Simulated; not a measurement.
# Cd2Li2, PBEsol: a self-consistent calculation at fixed positions

Program: an electronic-structure code (development build), plane waves with its own PAW datasets. The cell is a known structure type with other elements put in, at an estimated volume. It was generated, and needn't be a real material.

## Input

Lengths are in Å, energies in eV and positions fractional. Keys for the starting density, mixing and convergence are left out.

```yaml
crystal:
  lattice:
    - [0.0, 3.45486, 3.45486]
    - [3.45486, 0.0, 3.45486]
    - [3.45486, 3.45486, 0.0]
  atoms:
    - { symbol: Cd, position: [0.5, 0.5, 0.5] }
    - { symbol: Cd, position: [0.75, 0.75, 0.75] }
    - { symbol: Li, position: [0.0, 0.0, 0.0] }
    - { symbol: Li, position: [0.25, 0.25, 0.25] }
kpoints:
  mp_grid: { grid: [5, 5, 5], shift: [0.0, 0.0, 0.0] }
magnetization:
  spin_polarized: false
scf:
  occupations: { method: fermi_dirac, width: 0.0129 }
  lower_state_search: "off"
hamiltonian:
  pseudopotentials: { kind: paw }
  xc: pbesol
basis:
  ecutwfc: 420
```

## Result

- Free energy: -16775.0243 eV per cell, -4193.7561 eV per atom (its zero depends on the PAW datasets)
- Energy extrapolated to zero smearing: -16775.0226 eV per cell
- Valence electrons: 46
- k-points at the start of the run: 10
- Spin: not polarised

Electrons near each atom are the smooth valence density's integral over a sphere (radii in Å: Cd 1.40, Li 1.40). The spheres may overlap, only waves up to 11 Å⁻¹ are summed, and the values aren't ionic charges.

| Atom | Electrons |
|---|---|
| Cd 1 | 18.73 |
| Cd 2 | 18.73 |
| Li 3 | 2.51 |
| Li 4 | 2.51 |

Long-wave Fourier components of the smooth valence density, as its integral over the cell times exp(-iG·r), in electrons:

| h k l | d, Å | Re | Im |
|---|---|---|---|
| 1 1 1 | 3.989 | -13.6 | -13.6 |
| 0 0 1 | 3.989 | -13.6 | 13.6 |
| 0 1 0 | 3.989 | -13.6 | 13.6 |
| 1 0 0 | 3.989 | -13.6 | 13.6 |
| 0 1 -1 | 2.443 | 26.0 | 0.00 |
| 1 0 -1 | 2.443 | 26.0 | 0.00 |
| 1 1 2 | 2.443 | 26.0 | 0.00 |
| 1 2 1 | 2.443 | 26.0 | 0.00 |
| 1 -1 0 | 2.443 | 26.0 | 0.00 |
| 2 1 1 | 2.443 | 26.0 | 0.00 |
| 1 2 2 | 2.083 | -8.14 | 8.14 |
| 2 1 2 | 2.083 | -8.14 | 8.14 |
| 0 1 2 | 2.083 | -8.14 | -8.14 |
| 0 2 1 | 2.083 | -8.14 | -8.14 |

This state isn't known to be the ground state.
